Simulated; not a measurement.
# CrAgF3, a composed functional: a self-consistent calculation at fixed positions

Program: an electronic-structure code (development build), plane waves with its own PAW datasets. The cell is a known structure type with other elements put in, at an estimated volume. It was generated, and needn't be a real material.

## Input

Lengths are in Å, energies in eV and positions fractional. Keys for the starting density, mixing and convergence are left out.

```yaml
crystal:
  lattice:
    - [3.85494, 0.0, 0.0]
    - [0.0, 3.85494, 0.0]
    - [0.0, 0.0, 3.85494]
  atoms:
    - { symbol: Cr, position: [0.5, 0.5, 0.5], spin: 3.0 }
    - { symbol: Ag, position: [0.0, 0.0, 0.0] }
    - { symbol: F, position: [0.5, 0.5, 0.0] }
    - { symbol: F, position: [0.0, 0.5, 0.5] }
    - { symbol: F, position: [0.5, 0.0, 0.5] }
kpoints:
  mp_grid: { grid: [3, 3, 3], shift: [0, 0, 0] }
magnetization:
  spin_polarized: true
scf:
  occupations: { method: gaussian, width: 0.1166 }
hamiltonian:
  pseudopotentials: { kind: paw }
  xc:
    exchange: pbe
    correlation: pbe
    exx: { coeff: 0.455, omega: 0.331 }
basis:
  ecutwfc: 420
```

## Result

The hybrid ran on the mesh above. Its free energy and density were then corrected to a 5×5×5 mesh, by adding the change that a PBE run showed between the two meshes.

- Free energy: -13398.2272 eV per cell, -2679.6454 eV per atom (its zero depends on the PAW datasets)
- Valence electrons: 54
- Spin: collinear
- Total spin moment of the cell: about 3.8 μB

Electrons near each atom are the smooth valence density's integral over a sphere (radii in Å: Cr 1.40, Ag 1.40, F 0.96). The spheres may overlap, only waves up to 11 Å⁻¹ are summed, and the values aren't ionic charges. The spin moments are the program's own, from other spheres that don't overlap.

| Atom | Electrons | Spin moment, μB |
|---|---|---|
| Cr 1 | 14.31 | 3.08 |
| Ag 2 | 17.78 | 0.00 |
| F 3 | 6.86 | 0.04 |
| F 4 | 6.86 | 0.04 |
| F 5 | 6.87 | 0.08 |

Long-wave Fourier components of the smooth valence density, as its integral over the cell times exp(-iG·r), in electrons:

| h k l | d, Å | Re | Im |
|---|---|---|---|
| 0 0 1 | 3.855 | -2.17 | 0.00 |
| 0 1 0 | 3.855 | -2.08 | 0.00 |
| 1 0 0 | 3.855 | -2.17 | 0.00 |
| 0 1 1 | 2.726 | 15.4 | 0.00 |
| 0 1 -1 | 2.726 | 15.4 | 0.00 |
| 1 0 1 | 2.726 | 15.5 | 0.00 |
| 1 0 -1 | 2.726 | 15.5 | 0.00 |
| 1 1 0 | 2.726 | 15.4 | 0.00 |
| 1 -1 0 | 2.726 | 15.4 | 0.00 |
| 1 1 1 | 2.226 | 15.7 | 0.00 |
| 1 1 -1 | 2.226 | 15.7 | 0.00 |
| 1 -1 1 | 2.226 | 15.7 | 0.00 |
| 1 -1 -1 | 2.226 | 15.7 | 0.00 |
| 0 0 2 | 1.927 | 26.3 | 0.00 |

This state isn't known to be the ground state.
